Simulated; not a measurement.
# Co2Cl4, a composed functional: a self-consistent calculation at fixed positions

Program: an electronic-structure code (development build), plane waves with its own PAW datasets. The cell is a known structure type with other elements put in, at an estimated volume. It was generated, and needn't be a real material.

## Input

Lengths are in Å, energies in eV and positions fractional. Keys for the starting density, mixing and convergence are left out.

```yaml
crystal:
  lattice:
    - [5.93211739, 0.0, 0.0]
    - [0.0, 5.93211739, 0.0]
    - [0.0, 0.0, 4.02006827]
  atoms:
    - { symbol: Co, position: [0.0, 0.0, 0.0], spin: 3.0 }
    - { symbol: Co, position: [0.5, 0.5, 0.5], spin: -3.0 }
    - { symbol: Cl, position: [0.30346, 0.30346, 0.0] }
    - { symbol: Cl, position: [0.19654, 0.80346, 0.5] }
    - { symbol: Cl, position: [0.69654, 0.69654, 0.0] }
    - { symbol: Cl, position: [0.80346, 0.19654, 0.5] }
kpoints:
  mp_grid: { grid: [2, 2, 3], shift: [0, 0, 0] }
magnetization:
  spin_polarized: true
scf:
  occupations: { method: fermi_dirac, width: 0.0213 }
hamiltonian:
  pseudopotentials: { kind: paw }
  xc:
    exchange: hjs_pbesol
    correlation: pbesol
    exx: { coeff: 0.284, omega: 0.255 }
basis:
  ecutwfc: 420
```

## Result

The hybrid ran on the mesh above. Its free energy and density were then corrected to a 3×3×5 mesh, by adding the change that a PBEsol run showed between the two meshes.

- Free energy: -14480.9047 eV per cell, -2413.4841 eV per atom (its zero depends on the PAW datasets)
- Valence electrons: 62
- k-points at the start of the run: 6
- Spin: collinear
- Total spin moment of the cell: about 0.0 μB

Electrons near each atom are the smooth valence density's integral over a sphere (radii in Å: Co 1.39, Cl 1.28). The spheres may overlap, only waves up to 11 Å⁻¹ are summed, and the values aren't ionic charges. The spin moments are the program's own, from other spheres that don't overlap.

| Atom | Electrons | Spin moment, μB |
|---|---|---|
| Co 1 | 15.68 | 2.75 |
| Co 2 | 15.68 | -2.75 |
| Cl 3 | 6.21 | -0.02 |
| Cl 4 | 6.21 | 0.02 |
| Cl 5 | 6.21 | -0.02 |
| Cl 6 | 6.21 | 0.02 |

Long-wave Fourier components of the smooth valence density, as its integral over the cell times exp(-iG·r), in electrons:

| h k l | d, Å | Re | Im |
|---|---|---|---|
| 1 1 0 | 4.195 | 30.1 | 0.00 |
| 1 -1 0 | 4.195 | 30.1 | 0.00 |
| 0 1 1 | 3.328 | 20.5 | 0.00 |
| 0 1 -1 | 3.328 | 20.5 | 0.00 |
| 1 0 1 | 3.328 | 20.5 | 0.00 |
| 1 0 -1 | 3.328 | 20.5 | 0.00 |
| 0 2 0 | 2.966 | 13.9 | 0.00 |
| 2 0 0 | 2.966 | 13.9 | 0.00 |
| 1 1 1 | 2.902 | -11.9 | 0.00 |
| 1 1 -1 | 2.902 | -11.9 | 0.00 |
| 1 -1 1 | 2.902 | 11.9 | 0.00 |
| 1 -1 -1 | 2.902 | 11.9 | 0.00 |
| 1 2 0 | 2.653 | 6.74 | 0.00 |
| 1 -2 0 | 2.653 | -6.74 | 0.00 |

This state isn't known to be the ground state.
